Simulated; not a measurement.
# BaF6Cr, r2SCAN: a self-consistent calculation at fixed positions

Program: an electronic-structure code (development build), plane waves with its own PAW datasets. The cell matches entry 1525278 of the Crystallography Open Database, at 1.017 times its volume per atom.

## Input

Lengths are in Å, energies in eV and positions fractional. Keys for the starting density, mixing and convergence are left out.

```yaml
crystal:
  lattice:
    - [3.68463346, 2.12732273, 2.39239711]
    - [-3.68463346, 2.12732273, 2.39239711]
    - [0.0, -4.25464545, 2.39239711]
  atoms:
    - { symbol: Ba, position: [0.5, 0.5, 0.5] }
    - { symbol: F, position: [0.26, 0.897, 0.26] }
    - { symbol: F, position: [0.26, 0.26, 0.897] }
    - { symbol: F, position: [0.897, 0.26, 0.26] }
    - { symbol: F, position: [0.74, 0.103, 0.74] }
    - { symbol: F, position: [0.103, 0.74, 0.74] }
    - { symbol: F, position: [0.74, 0.74, 0.103] }
    - { symbol: Cr, position: [0.0, 0.0, 0.0] }
kpoints:
  mp_grid: { grid: [4, 4, 4], shift: [0.5, 0.5, 0.5] }
magnetization:
  spin_polarized: true
scf:
  occupations: { method: fermi_dirac }
hamiltonian:
  pseudopotentials: { kind: paw }
  xc: r2scan
basis:
  ecutwfc: 500
```

## Result

- Free energy: -14215.2283 eV per cell, -1776.9035 eV per atom (its zero depends on the PAW datasets)
- Energy extrapolated to zero smearing: -14215.2156 eV per cell
- Valence electrons: 66
- k-points at the start of the run: 32 (the crystal's symmetry wasn't imposed)
- Spin: collinear
- Total spin moment of the cell: about 2.0 μB

Electrons near each atom are the smooth valence density's integral over a sphere (radii in Å: Ba 1.40, F 0.96, Cr 1.40). The spheres may overlap, only waves up to 11 Å⁻¹ are summed, and the values aren't ionic charges. The spin moments are the program's own, from other spheres that don't overlap.

| Atom | Electrons | Spin moment, μB |
|---|---|---|
| Ba 1 | 7.29 | 0.00 |
| F 2 | 6.74 | 0.00 |
| F 3 | 6.74 | 0.00 |
| F 4 | 6.75 | 0.02 |
| F 5 | 6.74 | 0.00 |
| F 6 | 6.75 | 0.02 |
| F 7 | 6.74 | 0.00 |
| Cr 8 | 15.03 | 1.64 |

Long-wave Fourier components of the smooth valence density, as its integral over the cell times exp(-iG·r), in electrons:

| h k l | d, Å | Re | Im |
|---|---|---|---|
| 0 1 0 | 4.769 | 13.8 | 0.00 |
| 1 0 0 | 4.769 | 13.9 | 0.00 |
| 0 0 1 | 4.769 | 13.8 | 0.00 |
| 1 -1 0 | 3.685 | 11.1 | 0.00 |
| 0 1 -1 | 3.685 | 11.1 | 0.00 |
| 1 0 -1 | 3.685 | 11.1 | 0.00 |
| 0 1 1 | 3.128 | 14.2 | 0.00 |
| 1 0 1 | 3.128 | 14.2 | 0.00 |
| 1 1 0 | 3.128 | 14.2 | 0.00 |
| 1 -1 -1 | 2.916 | 15.1 | 0.00 |
| 1 -1 1 | 2.916 | 15.1 | 0.00 |
| 1 1 -1 | 2.916 | 15.1 | 0.00 |
| 1 1 1 | 2.392 | -19.0 | 0.00 |
| 0 2 0 | 2.385 | -6.47 | 0.00 |

This state isn't known to be the ground state.
